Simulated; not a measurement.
# Se2Tm2, PBE +U: a self-consistent calculation at fixed positions

Program: an electronic-structure code (development build), plane waves with its own PAW datasets. The cell is strained, with displaced atoms. It was generated, and needn't be a real material.

## Input

Lengths are in Å, energies in eV and positions fractional. Keys for the starting density, mixing and convergence are left out.

```yaml
crystal:
  lattice:
    - [-2.959916, 5.890717, 2.909327]
    - [2.937388, 0.002759, 2.881283]
    - [2.954762, 2.950089, -0.014615]
  atoms:
    - { symbol: Se, position: [0.993211, 0.995228, 0.014655] }
    - { symbol: Se, position: [0.501777, 0.500884, 0.008771] }
    - { symbol: Tm, position: [0.249707, 0.744145, 0.517219], spin: 2.0 }
    - { symbol: Tm, position: [0.762809, 0.268467, 0.489461], spin: -2.0 }
kpoints:
  mp_grid: { grid: [3, 5, 5], shift: [0.0, 0.5, 0.5] }
magnetization:
  spin_polarized: true
scf:
  occupations: { method: fermi_dirac }
hamiltonian:
  pseudopotentials: { kind: paw }
  xc: pbe
  hubbard:
    projectors: all-electron-ortho-atomic
    sites: [{ species: Tm, l: f, u: 6.5, j: 0.79 }]
basis:
  ecutwfc: 420
```

## Result

- Free energy: -36768.1543 eV per cell, -9192.0386 eV per atom (its zero depends on the PAW datasets)
- Energy extrapolated to zero smearing: -36768.1481 eV per cell
- Valence electrons: 78
- k-points at the start of the run: 38
- Spin: collinear
- Total spin moment of the cell: about 0.0 μB

Electrons near each atom are the smooth valence density's integral over a sphere (radii in Å: Se 1.40, Tm 1.40). The spheres may overlap, only waves up to 11 Å⁻¹ are summed, and the values aren't ionic charges. The spin moments are the program's own, from other spheres that don't overlap.

| Atom | Electrons | Spin moment, μB |
|---|---|---|
| Se 1 | 15.22 | 0.00 |
| Se 2 | 15.18 | 0.00 |
| Tm 3 | 20.95 | 1.02 |
| Tm 4 | 20.97 | -1.02 |

Long-wave Fourier components of the smooth valence density, as the integral over the cell of the density times exp(-iG·r), in electrons:

| h k l | d, Å | Re | Im |
|---|---|---|---|
| 1 0 0 | 6.786 | 1.69 | 0.73 |
| 1 0 1 | 3.554 | 1.61 | 0.11 |
| 0 1 1 | 3.545 | -0.37 | 0.01 |
| 0 1 0 | 3.494 | -2.63 | 0.54 |
| 0 0 1 | 3.398 | -10.2 | -1.04 |
| 2 0 0 | 3.393 | -10.1 | 3.41 |
| 1 1 1 | 3.376 | -10.1 | 2.30 |
| 1 -1 0 | 3.371 | -10.2 | 0.07 |
| 1 -1 -1 | 2.952 | 53.1 | 2.34 |
| 2 0 1 | 2.947 | 53.0 | -4.04 |
| 1 1 0 | 2.896 | 52.2 | -1.83 |
| 1 0 -1 | 2.697 | -3.91 | 0.99 |
| 2 -1 0 | 2.697 | -0.18 | 0.75 |
| 2 1 1 | 2.678 | -2.07 | 1.37 |

This state isn't known to be the ground state. An open f shell has many self-consistent states, and a run often ends in a higher one.
